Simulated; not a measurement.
# KF6Cs2, r2SCAN with spin-orbit coupling: a self-consistent calculation at fixed positions

Program: an electronic-structure code (development build), plane waves with its own PAW datasets. The cell is a crystal's, with a point defect. It was generated, and needn't be a real material.

## Input

Lengths are in Å, energies in eV and positions fractional. Keys for the starting density, mixing and convergence are left out.

```yaml
crystal:
  lattice:
    - [-0.00141, 5.06251, 4.882583]
    - [4.723168, 0.006509, 4.874664]
    - [4.579905, 4.911329, 0.149772]
  atoms:
    - { symbol: K, position: [0.516038, 0.488802, 0.500348] }
    - { symbol: F, position: [0.779374, 0.25485, 0.197369] }
    - { symbol: F, position: [0.246996, 0.7429, 0.241115] }
    - { symbol: F, position: [0.24276, 0.7528, 0.781917] }
    - { symbol: F, position: [0.754584, 0.268652, 0.741363] }
    - { symbol: F, position: [0.230983, 0.253507, 0.748555] }
    - { symbol: F, position: [0.743335, 0.768797, 0.244639] }
    - { symbol: Cs, position: [0.257733, 0.245607, 0.243098] }
    - { symbol: Cs, position: [0.738612, 0.708333, 0.779964] }
kpoints:
  mp_grid: { grid: [3, 3, 4], shift: [0.0, 0.0, 0.0] }
magnetization:
  noncollinear: true
  spin_orbit: true
scf:
  occupations: { method: cold, width: 0.2144 }
hamiltonian:
  pseudopotentials: { kind: paw_fr }
  xc: r2scan
basis:
  ecutwfc: 500
```

## Result

- Free energy: -17742.8614 eV per cell, -1971.4290 eV per atom (its zero depends on the PAW datasets)
- Energy extrapolated to zero smearing: -17742.9348 eV per cell
- Valence electrons: 69
- k-points at the start of the run: 19
- Spin: spinor wavefunctions, with every site's spin moment under 0.01 μB

Electrons near each atom are the smooth valence density's integral over a sphere (radii in Å: K 1.40, F 0.96, Cs 1.40). The spheres may overlap, only waves up to 11 Å⁻¹ are summed, and the values aren't ionic charges.

| Atom | Electrons |
|---|---|
| K 1 | 7.92 |
| F 2 | 6.49 |
| F 3 | 6.49 |
| F 4 | 6.48 |
| F 5 | 6.52 |
| F 6 | 6.49 |
| F 7 | 6.50 |
| Cs 8 | 6.66 |
| Cs 9 | 6.67 |

Long-wave Fourier components of the smooth valence density, as its integral over the cell times exp(-iG·r), in electrons:

| h k l | d, Å | Re | Im |
|---|---|---|---|
| 1 1 1 | 5.609 | -2.14 | 0.31 |
| 1 0 0 | 5.605 | -5.56 | 0.68 |
| 0 1 0 | 5.605 | -9.16 | -0.72 |
| 0 0 1 | 5.381 | -2.07 | 0.15 |
| 1 0 1 | 4.980 | 8.25 | 0.60 |
| 1 1 0 | 4.800 | 8.73 | -3.78 |
| 0 1 1 | 4.649 | 9.16 | -1.22 |
| 2 1 1 | 3.514 | 1.91 | -2.58 |
| 1 -1 0 | 3.452 | 1.55 | -0.06 |
| 0 1 -1 | 3.401 | 0.82 | 3.10 |
| 1 2 1 | 3.392 | 1.28 | 2.66 |
| 1 1 2 | 3.347 | 2.32 | -0.67 |
| 1 0 -1 | 3.289 | 1.94 | 0.11 |
| 2 0 1 | 3.018 | -5.18 | 1.15 |

A later search on this cell and these settings reached a state 171 meV per atom lower, so the state above isn't the ground state.
